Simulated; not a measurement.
# Ge12Ba2, a composed functional: a self-consistent calculation at fixed positions

Program: an electronic-structure code (development build), plane waves with its own PAW datasets. The cell is a crystal's, with a point defect. It was generated, and needn't be a real material.

## Input

Lengths are in Å, energies in eV and positions fractional. Keys for the starting density, mixing and convergence are left out.

```yaml
crystal:
  lattice:
    - [4.688353, -0.008461, -0.003048]
    - [2.353969, -5.423039, -0.000895]
    - [0.008142, 0.001452, -12.514627]
  atoms:
    - { symbol: Ge, position: [0.220735, 0.433057, 0.765716] }
    - { symbol: Ba, position: [0.733467, 0.534664, 0.250966] }
    - { symbol: Ge, position: [0.276672, 0.519879, 0.485601] }
    - { symbol: Ge, position: [0.735687, 0.482957, 0.975186] }
    - { symbol: Ge, position: [0.726097, 0.446772, 0.515723] }
    - { symbol: Ge, position: [0.294268, 0.484264, 0.023498] }
    - { symbol: Ba, position: [0.571893, 0.836272, 0.656852] }
    - { symbol: Ge, position: [0.490124, 0.115516, 0.141886] }
    - { symbol: Ge, position: [0.404939, 0.137633, 0.361486] }
    - { symbol: Ge, position: [0.479389, 0.88248, 0.879266] }
    - { symbol: Ge, position: [0.00609, 0.025187, 0.38962] }
    - { symbol: Ge, position: [0.972468, 0.054156, 0.905117] }
    - { symbol: Ge, position: [0.984443, 0.117857, 0.586583] }
    - { symbol: Ge, position: [0.014644, 0.947787, 0.074497] }
kpoints:
  mp_grid: { grid: [4, 4, 2], shift: [0.5, 0.0, 0.0] }
magnetization:
  spin_polarized: false
scf:
  occupations: { method: fermi_dirac, width: 0.0128 }
  lower_state_search: "off"
hamiltonian:
  pseudopotentials: { kind: paw }
  xc: { exchange: { rpbe: 0.45, pbe: 0.55 }, correlation: lda }
basis:
  ecutwfc: 420
```

## Result

- Free energy: -64024.7136 eV per cell, -4573.1938 eV per atom (its zero depends on the PAW datasets)
- Energy extrapolated to zero smearing: -64024.7113 eV per cell
- Valence electrons: 188
- k-points at the start of the run: 16
- Spin: not polarised

Electrons near each atom are the smooth valence density's integral over a sphere (radii in Å: Ge 1.40, Ba 1.40). The spheres may overlap, only waves up to 11 Å⁻¹ are summed, and the values aren't ionic charges.

| Atom | Electrons |
|---|---|
| Ge 1 | 12.50 |
| Ba 2 | 7.38 |
| Ge 3 | 13.31 |
| Ge 4 | 13.27 |
| Ge 5 | 13.89 |
| Ge 6 | 13.26 |
| Ba 7 | 7.58 |
| Ge 8 | 12.99 |
| Ge 9 | 13.10 |
| Ge 10 | 13.16 |
| Ge 11 | 13.11 |
| Ge 12 | 13.33 |
| Ge 13 | 13.43 |
| Ge 14 | 13.19 |

Long-wave Fourier components of the smooth valence density, as its integral over the cell times exp(-iG·r), in electrons:

| h k l | d, Å | Re | Im |
|---|---|---|---|
| 0 0 1 | 12.515 | 6.92 | 0.49 |
| 0 0 2 | 6.257 | 42.4 | 11.1 |
| 0 1 0 | 5.419 | 8.26 | -22.2 |
| 0 1 -1 | 4.973 | 16.1 | 22.2 |
| 0 1 1 | 4.972 | -3.12 | 1.18 |
| 1 1 0 | 4.309 | 16.4 | -5.50 |
| 1 0 0 | 4.297 | 1.89 | -9.72 |
| 0 0 3 | 4.171 | -1.27 | -4.74 |
| 0 1 -2 | 4.097 | -14.4 | -9.85 |
| 0 1 2 | 4.096 | -16.0 | 4.88 |
| 1 1 1 | 4.075 | 7.66 | 6.19 |
| 1 1 -1 | 4.073 | -14.7 | 6.37 |
| 1 0 1 | 4.066 | -3.90 | 7.44 |
| 1 0 -1 | 4.063 | -7.90 | -6.27 |

This state isn't known to be the ground state.
